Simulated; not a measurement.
# Cs2Ni2S8, r2SCAN: a self-consistent calculation at fixed positions

Program: an electronic-structure code (development build), plane waves with its own PAW datasets. The cell is a known structure type with other elements put in, at an estimated volume. It was generated, and needn't be a real material.

## Input

Lengths are in Å, energies in eV and positions fractional. Keys for the starting density, mixing and convergence are left out.

```yaml
crystal:
  lattice:
    - [5.47772, 0.0, 0.0]
    - [-2.538373, 6.844858, 0.0]
    - [-1.117557, -2.978928, 8.666246]
  atoms:
    - { symbol: Cs, position: [0.37517, 0.64348, 0.25853] }
    - { symbol: Cs, position: [0.62483, 0.35652, 0.74147] }
    - { symbol: Ni, position: [0.2537, 0.0084, 0.0099] }
    - { symbol: Ni, position: [0.7463, 0.9916, 0.9901] }
    - { symbol: S, position: [0.0118, 0.0825, 0.8176] }
    - { symbol: S, position: [0.9882, 0.9175, 0.1824] }
    - { symbol: S, position: [0.6742, 0.2811, 0.1364] }
    - { symbol: S, position: [0.3258, 0.7189, 0.8636] }
    - { symbol: S, position: [0.0858, 0.186, 0.3682] }
    - { symbol: S, position: [0.9142, 0.814, 0.6318] }
    - { symbol: S, position: [0.7403, 0.2422, 0.3517] }
    - { symbol: S, position: [0.2597, 0.7578, 0.6483] }
kpoints:
  mp_grid: { grid: [4, 3, 2], shift: [0.5, 0.0, 0.0] }
magnetization:
  spin_polarized: false
scf:
  occupations: { method: fermi_dirac }
  lower_state_search: "off"
hamiltonian:
  pseudopotentials: { kind: paw }
  xc: r2scan
basis:
  ecutwfc: 500
```

## Result

- Free energy: -30314.2964 eV per cell, -2526.1914 eV per atom (its zero depends on the PAW datasets)
- Energy extrapolated to zero smearing: -30314.1332 eV per cell
- Valence electrons: 102
- k-points at the start of the run: 12
- Spin: not polarised

Electrons near each atom are the smooth valence density's integral over a sphere (radii in Å: Cs 1.40, Ni 1.38, S 1.32). The spheres may overlap, only waves up to 11 Å⁻¹ are summed, and the values aren't ionic charges.

| Atom | Electrons |
|---|---|
| Cs 1 | 6.68 |
| Cs 2 | 6.68 |
| Ni 3 | 17.57 |
| Ni 4 | 17.57 |
| S 5 | 5.45 |
| S 6 | 5.45 |
| S 7 | 5.45 |
| S 8 | 5.45 |
| S 9 | 5.51 |
| S 10 | 5.51 |
| S 11 | 5.51 |
| S 12 | 5.51 |

Long-wave Fourier components of the smooth valence density, as its integral over the cell times exp(-iG·r), in electrons:

| h k l | d, Å | Re | Im |
|---|---|---|---|
| 0 0 1 | 8.666 | 31.6 | 0.00 |
| 0 1 0 | 6.473 | 36.3 | 0.00 |
| 0 1 -1 | 6.251 | 40.3 | 0.00 |
| 1 -1 0 | 5.032 | -0.95 | 0.00 |
| 1 0 0 | 4.994 | 2.96 | 0.00 |
| 1 0 -1 | 4.844 | -4.26 | 0.00 |
| 0 1 1 | 4.528 | 25.0 | 0.00 |
| 1 -1 1 | 4.385 | 4.79 | 0.00 |
| 0 0 2 | 4.333 | 11.2 | 0.00 |
| 1 -1 -1 | 4.320 | -4.25 | 0.00 |
| 0 1 -2 | 4.306 | 23.4 | 0.00 |
| 1 0 1 | 3.946 | -3.37 | 0.00 |
| 1 0 -2 | 3.733 | 0.45 | 0.00 |
| 1 1 -1 | 3.550 | 2.63 | 0.00 |

This state isn't known to be the ground state.
